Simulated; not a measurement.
# NaGdS2, PBE: a self-consistent calculation at fixed positions

Program: an electronic-structure code (development build), plane waves with its own PAW datasets. The cell is strained, with displaced atoms. It was generated, and needn't be a real material.

## Input

Lengths are in Å, energies in eV and positions fractional. Keys for the starting density, mixing and convergence are left out.

```yaml
crystal:
  lattice:
    - [4.11827, -0.015852, 0.013015]
    - [-2.072863, 3.560989, 0.003021]
    - [-2.04218, 1.210478, 6.755312]
  atoms:
    - { symbol: Na, position: [0.967135, 0.974369, 0.997176] }
    - { symbol: Gd, position: [0.417332, 0.442851, 0.440994] }
    - { symbol: S, position: [0.283083, 0.834353, 0.758889] }
    - { symbol: S, position: [0.724445, 0.13955, 0.283468] }
kpoints:
  mp_grid: { grid: [5, 5, 3], shift: [0.5, 0.0, 0.5] }
magnetization:
  spin_polarized: true
scf:
  occupations: { method: fermi_dirac }
hamiltonian:
  pseudopotentials: { kind: paw }
  xc: pbe
basis:
  ecutwfc: 420
```

## Result

- Free energy: -12628.7771 eV per cell, -3157.1943 eV per atom (its zero depends on the PAW datasets)
- Energy extrapolated to zero smearing: -12628.7731 eV per cell
- Valence electrons: 39
- k-points at the start of the run: 38
- Spin: collinear
- Total spin moment of the cell: about 7.0 μB

Electrons near each atom are the smooth valence density's integral over a sphere (radii in Å: Na 1.40, Gd 1.40, S 1.32). The spheres may overlap, only waves up to 11 Å⁻¹ are summed, and the values aren't ionic charges. The spin moments are the program's own, from other spheres that don't overlap.

| Atom | Electrons | Spin moment, μB |
|---|---|---|
| Na 1 | 8.27 | 0.00 |
| Gd 2 | 15.75 | 6.83 |
| S 3 | 5.24 | 0.00 |
| S 4 | 5.53 | -0.01 |

Long-wave Fourier components of the smooth valence density, as its integral over the cell times exp(-iG·r), in electrons:

| h k l | d, Å | Re | Im |
|---|---|---|---|
| 0 0 1 | 6.758 | -7.13 | -5.22 |
| 1 -1 -1 | 3.519 | -6.82 | 2.55 |
| 1 0 0 | 3.503 | -4.49 | -4.29 |
| 0 1 0 | 3.496 | -0.02 | -2.69 |
| 0 0 2 | 3.379 | 9.20 | 9.72 |
| 1 -1 0 | 3.374 | 12.4 | 2.78 |
| 0 1 1 | 3.359 | 9.75 | 9.12 |
| 1 0 -1 | 3.343 | 11.9 | 2.32 |
| 1 0 1 | 2.920 | 17.8 | 8.59 |
| 1 -1 -2 | 2.918 | 20.0 | -4.80 |
| 0 1 -1 | 2.902 | 20.3 | 1.67 |
| 1 -1 1 | 2.685 | 0.30 | -4.83 |
| 0 1 2 | 2.679 | 0.17 | -6.80 |
| 1 0 -2 | 2.661 | -1.46 | 3.42 |

This state isn't known to be the ground state.
